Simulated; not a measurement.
# SrYGa2O5, HSE06: a self-consistent calculation at fixed positions

Program: an electronic-structure code (development build), plane waves with its own PAW datasets. The cell is a known structure type with other elements put in, at an estimated volume. It was generated, and needn't be a real material.

## Input

Lengths are in Å, energies in eV and positions fractional. Keys for the starting density, mixing and convergence are left out.

```yaml
crystal:
  lattice:
    - [3.942478, 0.0, 0.0]
    - [0.0, 3.942478, 0.0]
    - [0.0, 0.0, 7.599223]
  atoms:
    - { symbol: Sr, position: [0.0, 0.0, 0.0] }
    - { symbol: "Y", position: [0.0, 0.0, 0.5] }
    - { symbol: Ga, position: [0.5, 0.5, 0.2593] }
    - { symbol: Ga, position: [0.5, 0.5, 0.7407] }
    - { symbol: O, position: [0.5, 0.5, 0.0] }
    - { symbol: O, position: [0.0, 0.5, 0.3122] }
    - { symbol: O, position: [0.5, 0.0, 0.3122] }
    - { symbol: O, position: [0.0, 0.5, 0.6878] }
    - { symbol: O, position: [0.5, 0.0, 0.6878] }
kpoints:
  mp_grid: { grid: [3, 3, 2], shift: [0, 0, 0] }
magnetization:
  spin_polarized: false
scf:
  occupations: { method: gaussian, width: 0.154 }
hamiltonian:
  pseudopotentials: { kind: paw }
  xc: hse06
basis:
  ecutwfc: 420
```

## Result

The hybrid ran on the mesh above. Its free energy and density were then corrected to a 5×5×3 mesh, by adding the change that a PBE run showed between the two meshes.

- Free energy: -17809.5647 eV per cell, -1978.8405 eV per atom (its zero depends on the PAW datasets)
- Valence electrons: 77
- k-points at the start of the run: 6
- Spin: not polarised

Electrons near each atom are the smooth valence density's integral over a sphere (radii in Å: Sr 1.40, Y 1.40, Ga 1.40, O 0.95). The spheres may overlap, only waves up to 11 Å⁻¹ are summed, and the values aren't ionic charges.

| Atom | Electrons |
|---|---|
| Sr 1 | 7.92 |
| Y 2 | 8.77 |
| Ga 3 | 12.64 |
| Ga 4 | 12.64 |
| O 5 | 5.71 |
| O 6 | 5.74 |
| O 7 | 5.74 |
| O 8 | 5.74 |
| O 9 | 5.74 |

Long-wave Fourier components of the smooth valence density, as its integral over the cell times exp(-iG·r), in electrons:

| h k l | d, Å | Re | Im |
|---|---|---|---|
| 0 0 1 | 7.599 | -5.46 | 0.00 |
| 0 1 0 | 3.942 | -12.8 | 0.00 |
| 1 0 0 | 3.942 | -12.8 | 0.00 |
| 0 0 2 | 3.800 | -16.9 | 0.00 |
| 0 1 1 | 3.499 | -4.51 | 0.00 |
| 0 1 -1 | 3.499 | -4.51 | 0.00 |
| 1 0 1 | 3.499 | -4.51 | 0.00 |
| 1 0 -1 | 3.499 | -4.51 | 0.00 |
| 1 1 0 | 2.788 | 13.3 | 0.00 |
| 1 -1 0 | 2.788 | 13.3 | 0.00 |
| 0 1 2 | 2.736 | 21.5 | 0.00 |
| 0 1 -2 | 2.736 | 21.5 | 0.00 |
| 1 0 2 | 2.736 | 21.5 | 0.00 |
| 1 0 -2 | 2.736 | 21.5 | 0.00 |

This state isn't known to be the ground state.
